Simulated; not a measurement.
# Li2SnAg, PBE: a self-consistent calculation at fixed positions

Program: an electronic-structure code (development build), plane waves with its own PAW datasets. The cell is strained, with displaced atoms. It was generated, and needn't be a real material.

## Input

Lengths are in Å, energies in eV and positions fractional. Keys for the starting density, mixing and convergence are left out.

```yaml
crystal:
  lattice:
    - [-0.009737, 3.288114, 3.314731]
    - [3.250621, -0.004106, 3.309099]
    - [3.255149, 3.287011, -0.008634]
  atoms:
    - { symbol: Li, position: [0.232037, 0.270844, 0.256087] }
    - { symbol: Li, position: [0.716269, 0.716472, 0.779009] }
    - { symbol: Sn, position: [0.494894, 0.498471, 0.494506] }
    - { symbol: Ag, position: [0.004717, 0.00563, 0.990416] }
kpoints:
  mp_grid: { grid: [5, 5, 5], shift: [0.5, 0.5, 0.0] }
magnetization:
  spin_polarized: false
scf:
  occupations: { method: fermi_dirac }
  lower_state_search: "off"
hamiltonian:
  pseudopotentials: { kind: paw }
  xc: pbe
basis:
  ecutwfc: 420
```

## Result

- Free energy: -14025.2982 eV per cell, -3506.3245 eV per atom (its zero depends on the PAW datasets)
- Energy extrapolated to zero smearing: -14025.2701 eV per cell
- Valence electrons: 39
- k-points at the start of the run: 63
- Spin: not polarised

Electrons near each atom are the smooth valence density's integral over a sphere (radii in Å: Li 1.40, Sn 1.40, Ag 1.40). The spheres may overlap, only waves up to 11 Å⁻¹ are summed, and the values aren't ionic charges.

| Atom | Electrons |
|---|---|
| Li 1 | 2.82 |
| Li 2 | 2.84 |
| Sn 3 | 12.23 |
| Ag 4 | 17.99 |

Long-wave Fourier components of the smooth valence density, as the integral over the cell of the density times exp(-iG·r), in electrons:

| h k l | d, Å | Re | Im |
|---|---|---|---|
| 1 0 0 | 3.803 | 4.63 | -0.78 |
| 0 0 1 | 3.801 | 5.13 | 0.51 |
| 0 1 0 | 3.794 | 4.09 | -0.64 |
| 1 1 1 | 3.788 | 5.50 | -0.75 |
| 1 1 0 | 3.316 | 18.5 | -1.31 |
| 1 0 1 | 3.290 | 18.3 | 0.79 |
| 0 1 1 | 3.258 | 18.2 | 1.00 |
| 0 1 -1 | 2.337 | 19.4 | -0.66 |
| 2 1 1 | 2.334 | 19.3 | 1.12 |
| 1 0 -1 | 2.329 | 19.3 | -0.07 |
| 1 2 1 | 2.319 | 19.2 | 0.53 |
| 1 -1 0 | 2.317 | 19.4 | 0.58 |
| 1 1 2 | 2.313 | 19.3 | 1.18 |
| 1 1 -1 | 1.998 | 2.26 | -1.34 |

This state isn't known to be the ground state.
